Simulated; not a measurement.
# Pd2Tl4, PBEsol: a self-consistent calculation at fixed positions

Program: an electronic-structure code (development build), plane waves with its own PAW datasets. The cell is a known structure type with other elements put in, at an estimated volume. It was generated, and needn't be a real material.

## Input

Lengths are in Å, energies in eV and positions fractional. Keys for the starting density, mixing and convergence are left out.

```yaml
crystal:
  lattice:
    - [0.0, 0.0, 5.424199]
    - [3.516044, -3.516044, 2.7121]
    - [3.516044, 3.516044, -2.7121]
  atoms:
    - { symbol: Pd, position: [0.25, 0.0, 0.0] }
    - { symbol: Pd, position: [0.75, 0.0, 0.0] }
    - { symbol: Tl, position: [0.66, 0.5, 0.82] }
    - { symbol: Tl, position: [0.16, 0.18, 0.5] }
    - { symbol: Tl, position: [0.34, 0.5, 0.18] }
    - { symbol: Tl, position: [0.84, 0.82, 0.5] }
kpoints:
  mp_grid: { grid: [4, 4, 4], shift: [0.0, 0.5, 0.5] }
magnetization:
  spin_polarized: false
scf:
  occupations: { method: fermi_dirac }
  lower_state_search: "off"
hamiltonian:
  pseudopotentials: { kind: paw }
  xc: pbesol
basis:
  ecutwfc: 420
```

## Result

- Free energy: -58996.9534 eV per cell, -9832.8256 eV per atom (its zero depends on the PAW datasets)
- Energy extrapolated to zero smearing: -58996.9258 eV per cell
- Valence electrons: 88
- k-points at the start of the run: 11
- Spin: not polarised

Electrons near each atom are the smooth valence density's integral over a sphere (radii in Å: Pd 1.40, Tl 1.40). The spheres may overlap, only waves up to 11 Å⁻¹ are summed, and the values aren't ionic charges.

| Atom | Electrons |
|---|---|
| Pd 1 | 17.26 |
| Pd 2 | 17.26 |
| Tl 3 | 11.29 |
| Tl 4 | 11.29 |
| Tl 5 | 11.29 |
| Tl 6 | 11.29 |

Long-wave Fourier components of the smooth valence density, as its integral over the cell times exp(-iG·r), in electrons:

| h k l | d, Å | Re | Im |
|---|---|---|---|
| 0 0 1 | 4.972 | 18.9 | 0.00 |
| 0 1 0 | 4.972 | 18.9 | 0.00 |
| 0 1 1 | 3.516 | 12.4 | 0.00 |
| 0 1 -1 | 3.516 | 12.4 | 0.00 |
| 1 0 1 | 2.721 | -18.8 | 0.00 |
| 1 0 -2 | 2.721 | 18.8 | 0.00 |
| 1 1 1 | 2.721 | 18.8 | 0.00 |
| 1 2 0 | 2.721 | -18.8 | 0.00 |
| 1 -1 0 | 2.721 | 18.8 | 0.00 |
| 1 -1 -1 | 2.721 | -18.8 | 0.00 |
| 1 1 -2 | 2.721 | -18.8 | 0.00 |
| 1 2 -1 | 2.721 | 18.8 | 0.00 |
| 2 1 -1 | 2.712 | 3.18 | 0.00 |
| 0 0 2 | 2.486 | 23.3 | 0.00 |

This state isn't known to be the ground state.
